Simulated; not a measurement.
# Se8H4, a composed functional: a self-consistent calculation at fixed positions

Program: an electronic-structure code (development build), plane waves with its own PAW datasets. The cell is a known structure type with other elements put in, at an estimated volume. It was generated, and needn't be a real material.

## Input

Lengths are in Å, energies in eV and positions fractional. Keys for the starting density, mixing and convergence are left out.

```yaml
crystal:
  lattice:
    - [5.681364, 0.0, 0.0]
    - [0.0, 3.113531, 0.0]
    - [-0.849772, 0.0, 12.410703]
  atoms:
    - { symbol: Se, position: [0.5568, 0.75, 0.3516] }
    - { symbol: Se, position: [0.4432, 0.25, 0.6484] }
    - { symbol: Se, position: [0.5888, 0.25, 0.1045] }
    - { symbol: Se, position: [0.4112, 0.75, 0.8955] }
    - { symbol: Se, position: [0.097, 0.75, 0.1486] }
    - { symbol: Se, position: [0.903, 0.25, 0.8514] }
    - { symbol: H, position: [0.3181, 0.75, 0.5066] }
    - { symbol: H, position: [0.6819, 0.25, 0.4934] }
    - { symbol: Se, position: [0.0563, 0.25, 0.3955] }
    - { symbol: Se, position: [0.9437, 0.75, 0.6045] }
    - { symbol: H, position: [0.1833, 0.25, 0.0074] }
    - { symbol: H, position: [0.8167, 0.75, 0.9926] }
kpoints:
  mp_grid: { grid: [3, 6, 2], shift: [0.5, 0.0, 0.0] }
magnetization:
  spin_polarized: false
scf:
  occupations: { method: fermi_dirac }
  lower_state_search: "off"
hamiltonian:
  pseudopotentials: { kind: paw }
  xc: { exchange: r2scan, correlation: pbe }
basis:
  ecutwfc: 500
```

## Result

- Free energy: -43869.7161 eV per cell, -3655.8097 eV per atom (its zero depends on the PAW datasets)
- Energy extrapolated to zero smearing: -43869.5568 eV per cell
- Valence electrons: 132
- k-points at the start of the run: 16
- Spin: not polarised

Electrons near each atom are the smooth valence density's integral over a sphere (radii in Å: Se 1.40, H 0.66). The spheres may overlap, only waves up to 11 Å⁻¹ are summed, and the values aren't ionic charges.

| Atom | Electrons |
|---|---|
| Se 1 | 14.59 |
| Se 2 | 14.59 |
| Se 3 | 14.60 |
| Se 4 | 14.60 |
| Se 5 | 14.59 |
| Se 6 | 14.59 |
| H 7 | 0.42 |
| H 8 | 0.42 |
| Se 9 | 14.61 |
| Se 10 | 14.61 |
| H 11 | 0.42 |
| H 12 | 0.42 |

Long-wave Fourier components of the smooth valence density, as its integral over the cell times exp(-iG·r), in electrons:

| h k l | d, Å | Re | Im |
|---|---|---|---|
| 0 0 1 | 12.411 | -0.03 | 0.00 |
| 0 0 2 | 6.205 | 1.35 | 0.00 |
| 1 0 0 | 5.668 | -0.79 | 0.00 |
| 1 0 -1 | 5.294 | -6.90 | 0.00 |
| 1 0 1 | 5.028 | -10.5 | 0.00 |
| 1 0 -2 | 4.335 | 2.59 | 0.00 |
| 0 0 3 | 4.137 | -0.03 | 0.00 |
| 1 0 2 | 4.050 | 0.22 | 0.00 |
| 1 0 -3 | 3.456 | -23.6 | 0.00 |
| 1 0 3 | 3.238 | -18.5 | 0.00 |
| 0 0 4 | 3.103 | -72.4 | 0.00 |
| 0 1 1 | 3.020 | 8.31 | 0.00 |
| 0 1 -1 | 3.020 | -8.31 | 0.00 |
| 2 0 0 | 2.834 | 46.4 | 0.00 |

This state isn't known to be the ground state.
